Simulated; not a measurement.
# Hg4Hf4Br4S4, a composed functional: a self-consistent calculation at fixed positions

Program: an electronic-structure code (development build), plane waves with its own PAW datasets. The cell is a known structure type with other elements put in, then strained and with its atoms displaced. It was generated, and needn't be a real material.

## Input

Lengths are in Å, energies in eV and positions fractional. Keys for the starting density, mixing and convergence are left out.

```yaml
crystal:
  lattice:
    - [8.859939, -0.030108, -0.011508]
    - [4.460676, -9.006561, -0.008731]
    - [0.005892, -0.001494, -4.518003]
  atoms:
    - { symbol: Hg, position: [0.724859, 0.004527, 0.507615] }
    - { symbol: Hg, position: [0.262835, 0.006022, 0.471426] }
    - { symbol: Hg, position: [0.868623, 0.289896, 0.505576] }
    - { symbol: Hg, position: [0.156119, 0.696417, 0.479284] }
    - { symbol: Hf, position: [0.56405, 0.289386, 0.987788] }
    - { symbol: Hf, position: [0.421207, 0.728963, 0.978002] }
    - { symbol: Hf, position: [0.847229, 0.718102, 0.9776] }
    - { symbol: Hf, position: [0.144147, 0.287734, 0.989085] }
    - { symbol: Br, position: [0.769216, 0.493254, 0.991795] }
    - { symbol: Br, position: [0.23619, 0.504037, 0.97982] }
    - { symbol: Br, position: [0.503523, 0.977516, 0.982261] }
    - { symbol: Br, position: [0.984404, 0.005505, 0.026234] }
    - { symbol: S, position: [0.601069, 0.261844, 0.518837] }
    - { symbol: S, position: [0.390778, 0.7427, 0.507143] }
    - { symbol: S, position: [0.862252, 0.755152, 0.506725] }
    - { symbol: S, position: [0.129796, 0.252058, 0.478522] }
kpoints:
  mp_grid: { grid: [3, 2, 4], shift: [0.5, 0.0, 0.5] }
magnetization:
  spin_polarized: false
scf:
  occupations: { method: methfessel_paxton, width: 0.0218 }
  lower_state_search: "off"
hamiltonian:
  pseudopotentials: { kind: paw }
  xc: { exchange: { rpbe: 0.15, b88: 0.85 }, correlation: pbe }
basis:
  ecutwfc: 420
```

## Result

- Free energy: -133210.8881 eV per cell, -8325.6805 eV per atom (its zero depends on the PAW datasets)
- Energy extrapolated to zero smearing: -133210.8881 eV per cell
- Valence electrons: 236
- k-points at the start of the run: 12
- Spin: not polarised

Electrons near each atom are the smooth valence density's integral over a sphere (radii in Å: Hg 1.40, Hf 1.40, Br 1.40, S 1.32). The spheres may overlap, only waves up to 11 Å⁻¹ are summed, and the values aren't ionic charges.

| Atom | Electrons |
|---|---|
| Hg 1 | 18.87 |
| Hg 2 | 18.87 |
| Hg 3 | 18.87 |
| Hg 4 | 18.81 |
| Hf 5 | 24.25 |
| Hf 6 | 24.27 |
| Hf 7 | 24.25 |
| Hf 8 | 24.24 |
| Br 9 | 6.16 |
| Br 10 | 6.20 |
| Br 11 | 6.10 |
| Br 12 | 6.03 |
| S 13 | 5.95 |
| S 14 | 6.02 |
| S 15 | 6.02 |
| S 16 | 6.19 |

Long-wave Fourier components of the smooth valence density, as its integral over the cell times exp(-iG·r), in electrons:

| h k l | d, Å | Re | Im |
|---|---|---|---|
| 0 1 0 | 8.991 | 6.21 | -0.42 |
| 1 1 0 | 7.969 | -0.41 | -1.73 |
| 1 0 0 | 7.926 | 3.56 | -2.53 |
| 1 2 0 | 4.981 | -13.8 | -3.10 |
| 1 -1 0 | 4.949 | -16.3 | 5.19 |
| 0 0 1 | 4.518 | 22.9 | 6.37 |
| 0 2 0 | 4.496 | -70.4 | 3.34 |
| 2 1 0 | 4.430 | -71.3 | -7.07 |
| 0 1 1 | 4.038 | -38.2 | -2.11 |
| 0 1 -1 | 4.036 | -36.2 | 6.23 |
| 2 2 0 | 3.985 | -24.2 | 2.72 |
| 2 0 0 | 3.963 | -21.2 | 1.53 |
| 1 1 1 | 3.935 | -27.8 | -2.86 |
| 1 0 1 | 3.929 | -31.4 | -3.22 |

This state isn't known to be the ground state.
